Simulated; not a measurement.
# Ta2O7SrLi2, a composed functional: a self-consistent calculation at fixed positions

Program: an electronic-structure code (development build), plane waves with its own PAW datasets. The cell matches entry 7221013 of the Crystallography Open Database, at 0.999 times its volume per atom.

## Input

Lengths are in Å, energies in eV and positions fractional. Keys for the starting density, mixing and convergence are left out.

```yaml
crystal:
  lattice:
    - [0.0, 3.948262, 0.0]
    - [3.948262, 0.0, 0.0]
    - [1.974131, 1.974131, -9.096226]
  atoms:
    - { symbol: Ta, position: [0.38532, 0.38532, 0.22936] }
    - { symbol: Ta, position: [0.61468, 0.61468, 0.77064] }
    - { symbol: O, position: [0.2817, 0.2817, 0.4366] }
    - { symbol: O, position: [0.7183, 0.7183, 0.5634] }
    - { symbol: O, position: [0.6014, 0.1014, 0.7972] }
    - { symbol: O, position: [0.1014, 0.6014, 0.7972] }
    - { symbol: O, position: [0.3986, 0.8986, 0.2028] }
    - { symbol: O, position: [0.8986, 0.3986, 0.2028] }
    - { symbol: Sr, position: [0.0, 0.0, 0.0] }
    - { symbol: O, position: [0.5, 0.5, 0.0] }
    - { symbol: Li, position: [0.75, 0.25, 0.5] }
    - { symbol: Li, position: [0.25, 0.75, 0.5] }
kpoints:
  mp_grid: { grid: [5, 5, 2], shift: [0.0, 0.0, 0.0] }
magnetization:
  spin_polarized: false
scf:
  occupations: { method: gaussian, width: 0.0536 }
  lower_state_search: "off"
hamiltonian:
  pseudopotentials: { kind: paw }
  xc:
    exchange: { pbe: { weight: 1.0, kappa: 0.73, mu: 0.1449 } }
    correlation: { pbe: { weight: 1.0, beta: 0.0467 } }
basis:
  ecutwfc: 420
```

## Result

- Free energy: -27539.3942 eV per cell, -2294.9495 eV per atom (its zero depends on the PAW datasets)
- Energy extrapolated to zero smearing: -27539.3942 eV per cell
- Valence electrons: 84
- k-points at the start of the run: 18
- Spin: not polarised

Electrons near each atom are the smooth valence density's integral over a sphere (radii in Å: Ta 1.40, O 0.95, Sr 1.40, Li 1.40). The spheres may overlap, only waves up to 11 Å⁻¹ are summed, and the values aren't ionic charges.

| Atom | Electrons |
|---|---|
| Ta 1 | 11.98 |
| Ta 2 | 11.98 |
| O 3 | 5.75 |
| O 4 | 5.75 |
| O 5 | 5.78 |
| O 6 | 5.78 |
| O 7 | 5.78 |
| O 8 | 5.78 |
| Sr 9 | 8.08 |
| O 10 | 5.75 |
| Li 11 | 3.23 |
| Li 12 | 3.23 |

Long-wave Fourier components of the smooth valence density, as its integral over the cell times exp(-iG·r), in electrons:

| h k l | d, Å | Re | Im |
|---|---|---|---|
| 0 0 1 | 9.096 | 8.38 | 0.00 |
| 0 0 2 | 4.548 | -11.1 | 0.00 |
| 0 1 0 | 3.858 | -13.4 | 0.00 |
| 0 1 1 | 3.858 | -13.4 | 0.00 |
| 1 0 0 | 3.858 | -13.4 | 0.00 |
| 1 0 1 | 3.858 | -13.4 | 0.00 |
| 0 1 2 | 3.309 | 13.7 | 0.00 |
| 0 1 -1 | 3.309 | 13.7 | 0.00 |
| 1 0 2 | 3.309 | 13.7 | 0.00 |
| 1 0 -1 | 3.309 | 13.7 | 0.00 |
| 0 0 3 | 3.032 | -16.8 | 0.00 |
| 1 1 1 | 2.792 | 8.25 | 0.00 |
| 1 -1 0 | 2.792 | 8.25 | 0.00 |
| 0 1 3 | 2.676 | 2.78 | 0.00 |

This state isn't known to be the ground state.
